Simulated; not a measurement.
# O3NiPb, r2SCANh: a self-consistent calculation at fixed positions

Program: an electronic-structure code (development build), plane waves with its own PAW datasets. The cell is a known structure type with other elements put in, at an estimated volume. It was generated, and needn't be a real material.

## Input

Lengths are in Å, energies in eV and positions fractional. Keys for the starting density, mixing and convergence are left out.

```yaml
crystal:
  lattice:
    - [3.970707, 0.0, 0.0]
    - [0.0, 3.970707, 0.0]
    - [0.0, 0.0, 3.970707]
  atoms:
    - { symbol: O, position: [0.5, 0.5, 0.0], spin: 0.0 }
    - { symbol: O, position: [0.0, 0.5, 0.5], spin: 0.0 }
    - { symbol: O, position: [0.5, 0.0, 0.5], spin: 0.0 }
    - { symbol: Ni, position: [0.5, 0.5, 0.5], spin: 2.0 }
    - { symbol: Pb, position: [0.0, 0.0, 0.0], spin: 0.0 }
kpoints:
  mp_grid: { grid: [5, 5, 5], shift: [0, 0, 0] }
magnetization:
  spin_polarized: true
scf:
  occupations: { method: cold, width: 0.247 }
hamiltonian:
  pseudopotentials: { kind: paw }
  xc: r2scanh
basis:
  ecutwfc: 500
```

## Result

- Free energy: -19465.0075 eV per cell, -3893.0015 eV per atom (its zero depends on the PAW datasets)
- Energy extrapolated to zero smearing: -19465.0147 eV per cell
- Valence electrons: 50
- k-points at the start of the run: 10
- Spin: collinear
- Total spin moment of the cell: about 0.0 μB

Electrons near each atom are the smooth valence density's integral over a sphere (radii in Å: O 0.95, Ni 1.38, Pb 1.40). The spheres may overlap, only waves up to 11 Å⁻¹ are summed, and the values aren't ionic charges. The spin moments are the program's own, from other spheres that don't overlap.

| Atom | Electrons | Spin moment, μB |
|---|---|---|
| O 1 | 5.58 | -0.36 |
| O 2 | 5.58 | -0.36 |
| O 3 | 5.58 | -0.36 |
| Ni 4 | 17.90 | 1.12 |
| Pb 5 | 11.64 | -0.09 |

Long-wave Fourier components of the smooth valence density, as the integral over the cell of the density times exp(-iG·r), in electrons:

| h k l | d, Å | Re | Im |
|---|---|---|---|
| 0 0 1 | 3.971 | -10.6 | 0.00 |
| 0 1 0 | 3.971 | -10.6 | 0.00 |
| 1 0 0 | 3.971 | -10.6 | 0.00 |
| 0 1 1 | 2.808 | 15.5 | 0.00 |
| 0 1 -1 | 2.808 | 15.5 | 0.00 |
| 1 0 1 | 2.808 | 15.5 | 0.00 |
| 1 0 -1 | 2.808 | 15.5 | 0.00 |
| 1 1 0 | 2.808 | 15.5 | 0.00 |
| 1 -1 0 | 2.808 | 15.5 | 0.00 |
| 1 1 1 | 2.292 | 4.51 | 0.00 |
| 1 1 -1 | 2.292 | 4.51 | 0.00 |
| 1 -1 1 | 2.292 | 4.51 | 0.00 |
| 1 -1 -1 | 2.292 | 4.51 | 0.00 |
| 0 0 2 | 1.985 | 23.5 | 0.00 |

This state isn't known to be the ground state.
